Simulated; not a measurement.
# Sb2In2Br2S4, HSE06: a self-consistent calculation at fixed positions

Program: an electronic-structure code (development build), plane waves with its own PAW datasets. The cell is a known structure type with other elements put in, then strained and with its atoms displaced. It was generated, and needn't be a real material.

## Input

Lengths are in Å, energies in eV and positions fractional. Keys for the starting density, mixing and convergence are left out.

```yaml
crystal:
  lattice:
    - [-0.174245, 3.930714, 0.02848]
    - [6.497693, -2.252101, 0.164194]
    - [-0.080969, -0.078275, -9.251104]
  atoms:
    - { symbol: Sb, position: [0.286989, 0.579421, 0.321838] }
    - { symbol: Sb, position: [0.698171, 0.437859, 0.698036] }
    - { symbol: In, position: [0.977893, 0.983737, 0.994491] }
    - { symbol: In, position: [0.00233, 0.996885, 0.501576] }
    - { symbol: Br, position: [0.371104, 0.723014, 0.917941] }
    - { symbol: Br, position: [0.653496, 0.246373, 0.069445] }
    - { symbol: S, position: [0.343292, 0.715553, 0.548233] }
    - { symbol: S, position: [0.669163, 0.308126, 0.450716] }
    - { symbol: S, position: [0.937718, 0.848337, 0.263613] }
    - { symbol: S, position: [0.073234, 0.161221, 0.744985] }
kpoints:
  mp_grid: { grid: [3, 2, 1], shift: [0, 0, 0] }
magnetization:
  spin_polarized: false
scf:
  occupations: { method: gaussian, width: 0.185 }
hamiltonian:
  pseudopotentials: { kind: paw }
  xc: hse06
basis:
  ecutwfc: 420
```

## Result

The hybrid ran on the mesh above. Its free energy and density were then corrected to a 5×3×2 mesh, by adding the change that a PBE run showed between the two meshes.

- Free energy: -33363.1937 eV per cell, -3336.3194 eV per atom (its zero depends on the PAW datasets)
- Valence electrons: 94
- k-points at the start of the run: 4
- Spin: not polarised

Electrons near each atom are the smooth valence density's integral over a sphere (radii in Å: Sb 1.40, In 1.40, Br 1.40, S 1.32). The spheres may overlap, only waves up to 11 Å⁻¹ are summed, and the values aren't ionic charges.

| Atom | Electrons |
|---|---|
| Sb 1 | 13.10 |
| Sb 2 | 12.99 |
| In 3 | 11.49 |
| In 4 | 11.51 |
| Br 5 | 6.19 |
| Br 6 | 6.15 |
| S 7 | 5.52 |
| S 8 | 5.38 |
| S 9 | 5.42 |
| S 10 | 5.39 |

Long-wave Fourier components of the smooth valence density, as its integral over the cell times exp(-iG·r), in electrons:

| h k l | d, Å | Re | Im |
|---|---|---|---|
| 0 0 1 | 9.244 | -10.4 | 1.62 |
| 0 1 0 | 6.390 | 0.81 | 2.55 |
| 0 1 -1 | 5.351 | -0.05 | 0.26 |
| 0 1 1 | 5.166 | 19.4 | -1.93 |
| 0 0 2 | 4.622 | 7.61 | 3.46 |
| 1 -1 0 | 3.844 | 9.96 | 0.48 |
| 0 1 -2 | 3.814 | 34.8 | 2.50 |
| 0 1 2 | 3.680 | 15.4 | -0.63 |
| 1 0 0 | 3.656 | 9.53 | 1.13 |
| 1 -1 -1 | 3.558 | -10.2 | -1.74 |
| 1 -1 1 | 3.541 | 11.1 | 2.91 |
| 1 0 -1 | 3.433 | 11.3 | 3.73 |
| 1 0 1 | 3.368 | -9.78 | 1.62 |
| 0 2 0 | 3.195 | 14.0 | 0.30 |

This state isn't known to be the ground state.
